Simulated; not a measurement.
# Pr4Cr4SnGe11, a composed functional: a self-consistent calculation at fixed positions

Program: an electronic-structure code (development build), plane waves with its own PAW datasets. The cell is a crystal's, with a point defect. It was generated, and needn't be a real material.

## Input

Lengths are in Å, energies in eV and positions fractional. Keys for the starting density, mixing and convergence are left out.

```yaml
crystal:
  lattice:
    - [3.104163, 5.274995, 0.094132]
    - [-3.152716, 5.303027, 0.031097]
    - [0.117086, 0.134297, 11.369983]
  atoms:
    - { symbol: Pr, position: [0.337846, 0.339698, 0.372308] }
    - { symbol: Pr, position: [0.33611, 0.326342, 0.871591] }
    - { symbol: Pr, position: [0.654273, 0.672371, 0.126219] }
    - { symbol: Pr, position: [0.680974, 0.653464, 0.623688] }
    - { symbol: Cr, position: [0.997104, 0.997806, 0.998255] }
    - { symbol: Cr, position: [0.019886, 0.986936, 0.49444] }
    - { symbol: Cr, position: [0.008582, 0.996851, 0.249023] }
    - { symbol: Cr, position: [0.990525, 0.01893, 0.751296] }
    - { symbol: Sn, position: [0.178742, 0.188944, 0.126576] }
    - { symbol: Ge, position: [0.189057, 0.192276, 0.622909] }
    - { symbol: Ge, position: [0.812672, 0.378131, 0.373934] }
    - { symbol: Ge, position: [0.797677, 0.395391, 0.87399] }
    - { symbol: Ge, position: [0.604848, 0.197603, 0.123383] }
    - { symbol: Ge, position: [0.614961, 0.181347, 0.628778] }
    - { symbol: Ge, position: [0.822592, 0.788212, 0.372264] }
    - { symbol: Ge, position: [0.803892, 0.801651, 0.878474] }
    - { symbol: Ge, position: [0.189942, 0.600874, 0.119824] }
    - { symbol: Ge, position: [0.201558, 0.624267, 0.628555] }
    - { symbol: Ge, position: [0.377207, 0.810146, 0.378274] }
    - { symbol: Ge, position: [0.390458, 0.81724, 0.874369] }
kpoints:
  mp_grid: { grid: [4, 4, 2], shift: [0.0, 0.0, 0.0] }
magnetization:
  spin_polarized: false
scf:
  occupations: { method: gaussian, width: 0.0233 }
  lower_state_search: "off"
hamiltonian:
  pseudopotentials: { kind: paw }
  xc: { exchange: { slater: 0.9, rpw86: 0.1 }, correlation: pbe }
basis:
  ecutwfc: 420
```

## Result

- Free energy: -92092.9138 eV per cell, -4604.6457 eV per atom (its zero depends on the PAW datasets)
- Energy extrapolated to zero smearing: -92092.9015 eV per cell
- Valence electrons: 276
- k-points at the start of the run: 20
- Spin: not polarised

Electrons near each atom are the smooth valence density's integral over a sphere (radii in Å: Pr 1.40, Cr 1.40, Sn 1.40, Ge 1.40). The spheres may overlap, only waves up to 11 Å⁻¹ are summed, and the values aren't ionic charges.

| Atom | Electrons |
|---|---|
| Pr 1 | 10.45 |
| Pr 2 | 10.46 |
| Pr 3 | 10.47 |
| Pr 4 | 10.45 |
| Cr 5 | 13.60 |
| Cr 6 | 13.64 |
| Cr 7 | 13.69 |
| Cr 8 | 13.57 |
| Sn 9 | 12.72 |
| Ge 10 | 13.08 |
| Ge 11 | 13.07 |
| Ge 12 | 13.12 |
| Ge 13 | 13.10 |
| Ge 14 | 13.04 |
| Ge 15 | 13.07 |
| Ge 16 | 13.11 |
| Ge 17 | 13.11 |
| Ge 18 | 13.03 |
| Ge 19 | 13.13 |
| Ge 20 | 13.10 |

Long-wave Fourier components of the smooth valence density, as its integral over the cell times exp(-iG·r), in electrons:

| h k l | d, Å | Re | Im |
|---|---|---|---|
| 0 0 1 | 11.366 | 0.67 | 0.19 |
| 0 0 2 | 5.683 | -0.58 | 1.84 |
| 0 1 0 | 5.407 | 26.1 | 0.77 |
| 1 0 0 | 5.362 | 27.5 | -1.02 |
| 1 1 0 | 5.288 | 27.2 | -2.64 |
| 1 0 1 | 4.906 | -4.00 | 0.87 |
| 0 1 -1 | 4.893 | -1.48 | -1.99 |
| 0 1 1 | 4.872 | 1.29 | 0.49 |
| 1 1 1 | 4.838 | -0.81 | 0.42 |
| 1 0 -1 | 4.795 | -0.16 | 5.40 |
| 1 1 -1 | 4.751 | -2.73 | 2.81 |
| 1 0 2 | 3.959 | -25.5 | -0.20 |
| 0 1 -2 | 3.928 | 26.8 | 3.21 |
| 1 1 2 | 3.918 | 27.5 | -0.53 |

This state isn't known to be the ground state.
